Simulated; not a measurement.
# O6W2, a composed functional: a self-consistent calculation at fixed positions

Program: an electronic-structure code (development build), plane waves with its own PAW datasets. The cell is strained, with displaced atoms. It was generated, and needn't be a real material.

## Input

Lengths are in Å, energies in eV and positions fractional. Keys for the starting density, mixing and convergence are left out.

```yaml
crystal:
  lattice:
    - [5.67057597, -0.00627724, -0.00309314]
    - [-0.00627724, 5.67528237, 0.00470184]
    - [-0.00208417, 0.00316811, 3.82302377]
  atoms:
    - { symbol: O, position: [0.24980096, 0.24776769, 0.46956118] }
    - { symbol: O, position: [0.73663901, 0.74301012, 0.52121505] }
    - { symbol: W, position: [0.24576395, 0.25767829, 0.9383218] }
    - { symbol: W, position: [0.76254664, 0.75017932, 0.09238378] }
    - { symbol: O, position: [0.00456423, 0.99910884, 0.98747025] }
    - { symbol: O, position: [0.51809102, 0.99644236, 0.00901028] }
    - { symbol: O, position: [0.50009104, 0.50707923, 0.9971201] }
    - { symbol: O, position: [0.99360669, 0.4981183, 0.99604021] }
kpoints:
  mp_grid: { grid: [2, 2, 3], shift: [0, 0, 0] }
magnetization:
  spin_polarized: false
scf:
  occupations: { method: fermi_dirac, width: 0.1036 }
hamiltonian:
  pseudopotentials: { kind: paw }
  xc:
    exchange: pbe
    correlation: pbe
    exx: [{ coeff: 0.23, omega: 0.838 }, { coeff: 0.043 }]
basis:
  ecutwfc: 420
```

## Result

The hybrid ran on the mesh above. Its free energy and density were then corrected to a 3×3×5 mesh, by adding the change that a PBE run showed between the two meshes.

- Free energy: -24172.9215 eV per cell, -3021.6152 eV per atom (its zero depends on the PAW datasets)
- Valence electrons: 64
- k-points at the start of the run: 8
- Spin: not polarised

Electrons near each atom are the smooth valence density's integral over a sphere (radii in Å: O 0.95, W 1.40). The spheres may overlap, only waves up to 11 Å⁻¹ are summed, and the values aren't ionic charges.

| Atom | Electrons |
|---|---|
| O 1 | 5.82 |
| O 2 | 5.95 |
| W 3 | 12.76 |
| W 4 | 13.34 |
| O 5 | 5.69 |
| O 6 | 5.64 |
| O 7 | 5.65 |
| O 8 | 5.72 |

Long-wave Fourier components of the smooth valence density, as its integral over the cell times exp(-iG·r), in electrons:

| h k l | d, Å | Re | Im |
|---|---|---|---|
| 0 1 0 | 5.675 | -0.65 | 0.33 |
| 1 0 0 | 5.671 | 0.65 | 0.65 |
| 1 -1 0 | 4.016 | 28.2 | 0.76 |
| 1 1 0 | 4.007 | -28.1 | 0.04 |
| 0 0 1 | 3.823 | 25.6 | -1.47 |
| 0 1 1 | 3.173 | 5.26 | -0.65 |
| 1 0 -1 | 3.171 | -4.42 | -0.46 |
| 1 0 1 | 3.168 | 6.56 | 0.28 |
| 0 1 -1 | 3.168 | -5.66 | -0.09 |
| 0 2 0 | 2.838 | -4.49 | 0.15 |
| 2 0 0 | 2.835 | -4.51 | -0.94 |
| 1 -1 -1 | 2.772 | 3.33 | 1.26 |
| 1 1 1 | 2.767 | -2.56 | 2.97 |
| 1 -1 1 | 2.766 | 2.44 | -0.39 |

This state isn't known to be the ground state.
